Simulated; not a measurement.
# Rh3B2Tb, PBE +U: a self-consistent calculation at fixed positions

Program: an electronic-structure code (development build), plane waves with its own PAW datasets. The cell is a known structure type with other elements put in, at an estimated volume. It was generated, and needn't be a real material.

## Input

Lengths are in Å, energies in eV and positions fractional. Keys for the starting density, mixing and convergence are left out.

```yaml
crystal:
  lattice:
    - [5.38196563, 0.0, 0.0]
    - [2.69098331, -4.66336228, 0.0]
    - [0.04883517, 0.0, -3.11589516]
  atoms:
    - { symbol: Rh, position: [0.5, 0.5, 0.5] }
    - { symbol: Rh, position: [0.0, 0.5, 0.5] }
    - { symbol: B, position: [0.336, 0.328, 0.0] }
    - { symbol: B, position: [0.664, 0.672, 0.0] }
    - { symbol: Tb, position: [0.0, 0.0, 0.0] }
    - { symbol: Rh, position: [0.5, 0.0, 0.5] }
kpoints:
  mp_grid: { grid: [4, 4, 6], shift: [0.0, 0.0, 0.5] }
magnetization:
  spin_polarized: true
scf:
  occupations: { method: fermi_dirac }
hamiltonian:
  pseudopotentials: { kind: paw }
  xc: pbe
  hubbard:
    projectors: all-electron-ortho-atomic
    sites:
      - { species: Rh, l: d, u_eff: 3.75 }
      - { species: Tb, l: f, u_eff: 6.06 }
basis:
  ecutwfc: 420
```

## Result

- Free energy: -29460.0364 eV per cell, -4910.0061 eV per atom (its zero depends on the PAW datasets)
- Energy extrapolated to zero smearing: -29459.9940 eV per cell
- Valence electrons: 76
- k-points at the start of the run: 30
- Spin: collinear
- Total spin moment of the cell: about 6.2 μB

Electrons near each atom are the smooth valence density's integral over a sphere (radii in Å: Rh 1.40, B 1.15, Tb 1.40). The spheres may overlap, only waves up to 11 Å⁻¹ are summed, and the values aren't ionic charges. The spin moments are the program's own, from other spheres that don't overlap.

| Atom | Electrons | Spin moment, μB |
|---|---|---|
| Rh 1 | 16.75 | -0.02 |
| Rh 2 | 16.75 | -0.02 |
| B 3 | 2.97 | 0.00 |
| B 4 | 2.97 | 0.00 |
| Tb 5 | 16.74 | 6.10 |
| Rh 6 | 16.80 | -0.02 |

Long-wave Fourier components of the smooth valence density, as its integral over the cell times exp(-iG·r), in electrons:

| h k l | d, Å | Re | Im |
|---|---|---|---|
| 0 1 0 | 4.663 | -1.04 | 0.00 |
| 1 1 0 | 4.661 | -1.23 | 0.00 |
| 1 0 0 | 4.661 | -1.23 | 0.00 |
| 0 0 1 | 3.116 | -18.7 | 0.00 |
| 1 2 0 | 2.692 | 2.74 | 0.00 |
| 1 -1 0 | 2.692 | 2.74 | 0.00 |
| 2 1 0 | 2.691 | 2.74 | 0.00 |
| 1 1 1 | 2.607 | 18.5 | 0.00 |
| 1 0 1 | 2.607 | 18.5 | 0.00 |
| 0 1 1 | 2.591 | 18.5 | 0.00 |
| 0 1 -1 | 2.591 | 18.5 | 0.00 |
| 1 1 -1 | 2.574 | 18.3 | 0.00 |
| 1 0 -1 | 2.574 | 18.3 | 0.00 |
| 0 2 0 | 2.332 | 33.0 | 0.00 |

This state isn't known to be the ground state. An open f shell has many self-consistent states, and a run often ends in a higher one.
